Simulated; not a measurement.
# Zn3Nd, a composed functional: a self-consistent calculation at fixed positions

Program: an electronic-structure code (development build), plane waves with its own PAW datasets. The cell is a known structure type with other elements put in, at an estimated volume. It was generated, and needn't be a real material.

## Input

Lengths are in Å, energies in eV and positions fractional. Keys for the starting density, mixing and convergence are left out.

```yaml
crystal:
  lattice:
    - [4.257751, 0.0, 0.0]
    - [0.0, 4.257751, 0.0]
    - [0.0, 0.0, 4.257751]
  atoms:
    - { symbol: Zn, position: [0.0, 0.5, 0.5] }
    - { symbol: Zn, position: [0.5, 0.0, 0.5] }
    - { symbol: Zn, position: [0.5, 0.5, 0.0] }
    - { symbol: Nd, position: [0.0, 0.0, 0.0] }
kpoints:
  mp_grid: { grid: [4, 4, 4], shift: [0.0, 0.0, 0.0] }
magnetization:
  spin_polarized: false
scf:
  occupations: { method: gaussian, width: 0.0703 }
  lower_state_search: standard
hamiltonian:
  pseudopotentials: { kind: paw }
  xc: { exchange: r2scan, correlation: pbe }
basis:
  ecutwfc: 500
```

## Result

- Free energy: -17316.4454 eV per cell, -4329.1113 eV per atom (its zero depends on the PAW datasets)
- Energy extrapolated to zero smearing: -17316.4254 eV per cell
- Valence electrons: 50
- k-points at the start of the run: 36 (the crystal's symmetry wasn't imposed)
- Spin: not polarised

Electrons near each atom are the smooth valence density's integral over a sphere (radii in Å: Zn 1.40, Nd 1.40). The spheres may overlap, only waves up to 11 Å⁻¹ are summed, and the values aren't ionic charges.

| Atom | Electrons |
|---|---|
| Zn 1 | 11.15 |
| Zn 2 | 11.15 |
| Zn 3 | 11.15 |
| Nd 4 | 11.53 |

Long-wave Fourier components of the smooth valence density, as its integral over the cell times exp(-iG·r), in electrons:

| h k l | d, Å | Re | Im |
|---|---|---|---|
| 0 0 1 | 4.258 | -0.62 | 0.00 |
| 0 1 0 | 4.258 | -0.61 | 0.00 |
| 1 0 0 | 4.258 | -0.62 | 0.00 |
| 0 1 1 | 3.011 | -1.98 | 0.00 |
| 0 1 -1 | 3.011 | -1.98 | 0.00 |
| 1 0 1 | 3.011 | -1.98 | 0.00 |
| 1 0 -1 | 3.011 | -1.98 | 0.00 |
| 1 1 0 | 3.011 | -1.99 | 0.00 |
| 1 -1 0 | 3.011 | -1.98 | 0.00 |
| 1 1 1 | 2.458 | 27.1 | 0.00 |
| 1 1 -1 | 2.458 | 27.1 | 0.00 |
| 1 -1 1 | 2.458 | 27.1 | 0.00 |
| 1 -1 -1 | 2.458 | 27.1 | 0.00 |
| 0 0 2 | 2.129 | 23.9 | 0.00 |

This state isn't known to be the ground state.
